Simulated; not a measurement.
# CsSbBr3, r2SCAN with spin-orbit coupling: a self-consistent calculation at fixed positions

Program: an electronic-structure code (development build), plane waves with its own PAW datasets. The cell is a crystal's, with a point defect. It was generated, and needn't be a real material.

## Input

Lengths are in Å, energies in eV and positions fractional. Keys for the starting density, mixing and convergence are left out.

```yaml
crystal:
  lattice:
    - [5.904387, 0.04607, 0.026861]
    - [0.04607, 5.850329, 0.02133]
    - [0.026861, 0.02133, 5.920264]
  atoms:
    - { symbol: Cs, position: [0.001667, 0.035121, 0.033214] }
    - { symbol: Sb, position: [0.499756, 0.47701, 0.487733] }
    - { symbol: Br, position: [0.02413, 0.527349, 0.500137] }
    - { symbol: Br, position: [0.505252, 0.006923, 0.539823] }
    - { symbol: Br, position: [0.505899, 0.460156, 0.010712] }
kpoints:
  mp_grid: { grid: [3, 3, 3], shift: [0.0, 0.5, 0.5] }
magnetization:
  noncollinear: true
  spin_orbit: true
scf:
  occupations: { method: fermi_dirac }
hamiltonian:
  pseudopotentials: { kind: paw_fr }
  xc: r2scan
basis:
  ecutwfc: 500
```

## Result

- Free energy: -20535.0449 eV per cell, -4107.0090 eV per atom (its zero depends on the PAW datasets)
- Energy extrapolated to zero smearing: -20535.0198 eV per cell
- Valence electrons: 45
- k-points at the start of the run: 14
- Spin: spinor wavefunctions, with every site's spin moment under 0.01 μB

Electrons near each atom are the smooth valence density's integral over a sphere (radii in Å: Cs 1.40, Sb 1.40, Br 1.40). The spheres may overlap, only waves up to 11 Å⁻¹ are summed, and the values aren't ionic charges.

| Atom | Electrons |
|---|---|
| Cs 1 | 6.66 |
| Sb 2 | 12.83 |
| Br 3 | 6.04 |
| Br 4 | 6.06 |
| Br 5 | 6.06 |

Long-wave Fourier components of the smooth valence density, as its integral over the cell times exp(-iG·r), in electrons:

| h k l | d, Å | Re | Im |
|---|---|---|---|
| 0 0 1 | 5.920 | -11.7 | -1.26 |
| 1 0 0 | 5.904 | -12.0 | -0.54 |
| 0 1 0 | 5.850 | -11.6 | -3.88 |
| 1 0 1 | 4.199 | 11.0 | -0.32 |
| 1 1 0 | 4.188 | 11.2 | 3.19 |
| 0 1 1 | 4.176 | 10.7 | 0.05 |
| 1 0 -1 | 4.162 | 11.1 | 1.64 |
| 0 1 -1 | 4.146 | 11.4 | -2.41 |
| 1 -1 0 | 4.123 | 10.8 | -1.93 |
| 1 1 1 | 3.438 | 4.29 | -5.52 |
| 1 1 -1 | 3.401 | 4.30 | -0.28 |
| 1 -1 1 | 3.385 | 4.29 | -1.33 |
| 1 -1 -1 | 3.381 | 4.28 | 3.79 |
| 0 0 2 | 2.960 | 19.2 | -1.57 |

This state isn't known to be the ground state.
